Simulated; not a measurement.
# DyN, LDA +U: a self-consistent calculation at fixed positions

Program: an electronic-structure code (development build), plane waves with its own PAW datasets. The cell is a known structure type with other elements put in, at an estimated volume. It was generated, and needn't be a real material.

## Input

Lengths are in Å, energies in eV and positions fractional. Keys for the starting density, mixing and convergence are left out.

```yaml
crystal:
  lattice:
    - [0.0, 2.45933034, 2.45933034]
    - [2.45933034, 0.0, 2.45933034]
    - [2.45933034, 2.45933034, 0.0]
  atoms:
    - { symbol: Dy, position: [0.0, 0.0, 0.0], spin: 5.0 }
    - { symbol: "N", position: [0.5, 0.5, 0.5] }
kpoints:
  mp_grid: { grid: [6, 6, 6], shift: [0.0, 0.0, 0.0] }
magnetization:
  spin_polarized: true
scf:
  occupations: { method: fermi_dirac }
hamiltonian:
  pseudopotentials: { kind: paw }
  xc: lda
  hubbard:
    projectors: all-electron-ortho-atomic
    sites: [{ species: Dy, l: f, u_eff: 6.49 }]
basis:
  ecutwfc: 420
```

## Result

- Free energy: -10767.0653 eV per cell, -5383.5326 eV per atom (its zero depends on the PAW datasets)
- Energy extrapolated to zero smearing: -10767.0628 eV per cell
- Valence electrons: 25
- k-points at the start of the run: 112 (the crystal's symmetry wasn't imposed)
- Spin: collinear
- Total spin moment of the cell: about 5.0 μB

Electrons near each atom are the smooth valence density's integral over a sphere (radii in Å: Dy 1.40, N 1.02). The spheres may overlap, only waves up to 11 Å⁻¹ are summed, and the values aren't ionic charges. The spin moments are the program's own, from other spheres that don't overlap.

| Atom | Electrons | Spin moment, μB |
|---|---|---|
| Dy 1 | 17.86 | 4.96 |
| N 2 | 4.78 | -0.07 |

Eigenvalues of the Hubbard occupation matrices (spin up; spin down):

- Dy 1 4f: 1.00 1.00 1.00 1.00 1.00 1.00 1.00; 0.01 0.01 0.01 0.01 0.01 1.00 1.00

Long-wave Fourier components of the smooth valence density, as its integral over the cell times exp(-iG·r), in electrons:

| h k l | d, Å | Re | Im |
|---|---|---|---|
| 0 0 1 | 2.840 | 8.69 | 0.00 |
| 0 1 0 | 2.840 | 8.72 | 0.00 |
| 1 0 0 | 2.840 | 8.69 | 0.00 |
| 1 1 1 | 2.840 | 8.69 | 0.00 |
| 0 1 1 | 2.459 | 13.5 | 0.00 |
| 1 0 1 | 2.459 | 13.5 | 0.00 |
| 1 1 0 | 2.459 | 13.5 | 0.00 |
| 0 1 -1 | 1.739 | 8.46 | 0.00 |
| 1 0 -1 | 1.739 | 8.44 | 0.00 |
| 1 1 2 | 1.739 | 8.44 | 0.00 |
| 1 -1 0 | 1.739 | 8.46 | 0.00 |
| 1 2 1 | 1.739 | 8.46 | 0.00 |
| 2 1 1 | 1.739 | 8.44 | 0.00 |
| 0 1 2 | 1.483 | 4.35 | 0.00 |

This state isn't known to be the ground state. An open f shell has many self-consistent states, and a run often ends in a higher one.
